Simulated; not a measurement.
# PbTiO3, PBE: a self-consistent calculation at fixed positions

Program: an electronic-structure code (development build), plane waves with its own PAW datasets. The cell is strained, with displaced atoms. It was generated, and needn't be a real material.

## Input

Lengths are in Å, energies in eV and positions fractional. Keys for the starting density, mixing and convergence are left out.

```yaml
crystal:
  lattice:
    - [3.846218, -0.104472, -0.059783]
    - [-0.104472, 3.899143, 0.04565]
    - [-0.063403, 0.048414, 4.366951]
  atoms:
    - { symbol: Pb, position: [0.974759, 0.989561, 0.997305] }
    - { symbol: Ti, position: [0.498164, 0.5183, 0.550701] }
    - { symbol: O, position: [0.524553, 0.488255, 0.095021] }
    - { symbol: O, position: [0.507846, 0.004184, 0.616558] }
    - { symbol: O, position: [0.003846, 0.496421, 0.613065] }
kpoints:
  mp_grid: { grid: [5, 5, 4], shift: [0.0, 0.0, 0.0] }
magnetization:
  spin_polarized: false
scf:
  occupations: { method: fermi_dirac, width: 0.1131 }
  lower_state_search: "off"
hamiltonian:
  pseudopotentials: { kind: paw }
  xc: pbe
basis:
  ecutwfc: 420
```

## Result

- Free energy: -16112.0693 eV per cell, -3222.4139 eV per atom (its zero depends on the PAW datasets)
- Energy extrapolated to zero smearing: -16112.0691 eV per cell
- Valence electrons: 44
- k-points at the start of the run: 51
- Spin: not polarised

Electrons near each atom are the smooth valence density's integral over a sphere (radii in Å: Pb 1.40, Ti 1.40, O 0.95). The spheres may overlap, only waves up to 11 Å⁻¹ are summed, and the values aren't ionic charges.

| Atom | Electrons |
|---|---|
| Pb 1 | 11.84 |
| Ti 2 | 11.66 |
| O 3 | 5.60 |
| O 4 | 5.70 |
| O 5 | 5.71 |

Long-wave Fourier components of the smooth valence density, as the integral over the cell of the density times exp(-iG·r), in electrons:

| h k l | d, Å | Re | Im |
|---|---|---|---|
| 0 0 1 | 4.365 | -2.14 | 6.95 |
| 0 1 0 | 3.894 | -4.28 | 0.96 |
| 1 0 0 | 3.841 | -4.36 | 2.24 |
| 0 1 1 | 2.937 | 10.0 | 0.09 |
| 1 0 -1 | 2.926 | 9.82 | 1.37 |
| 0 1 -1 | 2.875 | 10.4 | -0.88 |
| 1 0 1 | 2.843 | 10.2 | 1.93 |
| 1 -1 0 | 2.811 | 9.20 | 0.82 |
| 1 1 0 | 2.664 | 8.68 | 0.74 |
| 1 -1 -1 | 2.404 | 9.79 | 4.07 |
| 1 -1 1 | 2.324 | 7.61 | -6.04 |
| 1 1 -1 | 2.280 | 8.38 | 6.19 |
| 1 1 1 | 2.269 | 7.95 | -3.61 |
| 0 0 2 | 2.182 | 11.4 | -13.0 |

This state isn't known to be the ground state.
